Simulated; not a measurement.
# Ru2HoSi2, PBE with spin-orbit coupling: a self-consistent calculation at fixed positions

Program: an electronic-structure code (development build), plane waves with its own PAW datasets. The cell is strained, with displaced atoms. It was generated, and needn't be a real material.

## Input

Lengths are in Å, energies in eV and positions fractional. Keys for the starting density, mixing and convergence are left out.

```yaml
crystal:
  lattice:
    - [-0.005507, 4.083446, -0.006099]
    - [4.084459, -0.005507, -0.003636]
    - [2.043667, 2.045999, -4.738694]
  atoms:
    - { symbol: Ru, position: [0.710398, 0.183021, 0.491172], spin: 2, spin_axis: [0.36814, 0.36856, -0.85361] }
    - { symbol: Ru, position: [0.263562, 0.676177, 0.52571], spin: -2, spin_axis: [0.36814, 0.36856, -0.85361] }
    - { symbol: Ho, position: [0.048615, 0.974374, 0.954801], spin: 4, spin_axis: [0.36814, 0.36856, -0.85361] }
    - { symbol: Si, position: [0.36965, 0.29056, 0.283492] }
    - { symbol: Si, position: [0.569524, 0.585923, 0.814408] }
kpoints:
  mp_grid: { grid: [5, 5, 4], shift: [0.0, 0.0, 0.5] }
magnetization:
  noncollinear: true
  spin_orbit: true
scf:
  occupations: { method: fermi_dirac }
hamiltonian:
  pseudopotentials: { kind: paw_fr }
  xc: pbe
basis:
  ecutwfc: 420
```

## Result

- Free energy: -24366.6339 eV per cell, -4873.3268 eV per atom (its zero depends on the PAW datasets)
- Energy extrapolated to zero smearing: -24366.5574 eV per cell
- Valence electrons: 61
- k-points at the start of the run: 100
- Spin: spinor wavefunctions
- Total spin moment of the cell: about (-1.2, -0.8, -3.2) μB

Electrons near each atom are the smooth valence density's integral over a sphere (radii in Å: Ru 1.40, Ho 1.40, Si 1.40). The spheres may overlap, only waves up to 11 Å⁻¹ are summed, and the values aren't ionic charges. The spin moments are the program's own, under a smooth weight round each atom that overlaps its neighbours', so an atom can show some of a neighbour's spin and they needn't add up to the total.

| Atom | Electrons | Spin moment (x, y, z), μB |
|---|---|---|
| Ru 1 | 15.65 | -0.01, 0.00, -0.02 |
| Ru 2 | 15.56 | 0.00, 0.00, -0.01 |
| Ho 3 | 18.99 | -1.14, -0.76, -3.09 |
| Si 4 | 4.61 | 0.00, 0.00, 0.00 |
| Si 5 | 4.01 | 0.00, 0.00, 0.00 |

Long-wave Fourier components of the smooth valence density, as its integral over the cell times exp(-iG·r), in electrons:

| h k l | d, Å | Re | Im |
|---|---|---|---|
| 0 0 1 | 4.734 | -8.89 | 6.02 |
| 1 0 1 | 3.754 | 19.4 | 0.12 |
| 0 1 1 | 3.753 | 8.95 | 5.64 |
| 0 1 0 | 3.748 | 12.8 | 1.43 |
| 1 0 0 | 3.745 | 7.99 | -5.54 |
| 1 -1 0 | 2.892 | -3.63 | 0.19 |
| 1 1 1 | 2.884 | -1.18 | -5.91 |
| 1 0 2 | 2.501 | 6.00 | 2.88 |
| 0 1 2 | 2.499 | 12.1 | 8.69 |
| 0 1 -1 | 2.495 | 14.0 | 0.08 |
| 1 0 -1 | 2.493 | 11.1 | -6.11 |
| 1 -1 1 | 2.469 | 24.8 | -8.01 |
| 1 -1 -1 | 2.467 | 23.8 | -12.5 |
| 1 1 2 | 2.466 | 24.0 | 10.6 |

This state isn't known to be the ground state. An open f shell has many self-consistent states, and a run often ends in a higher one.
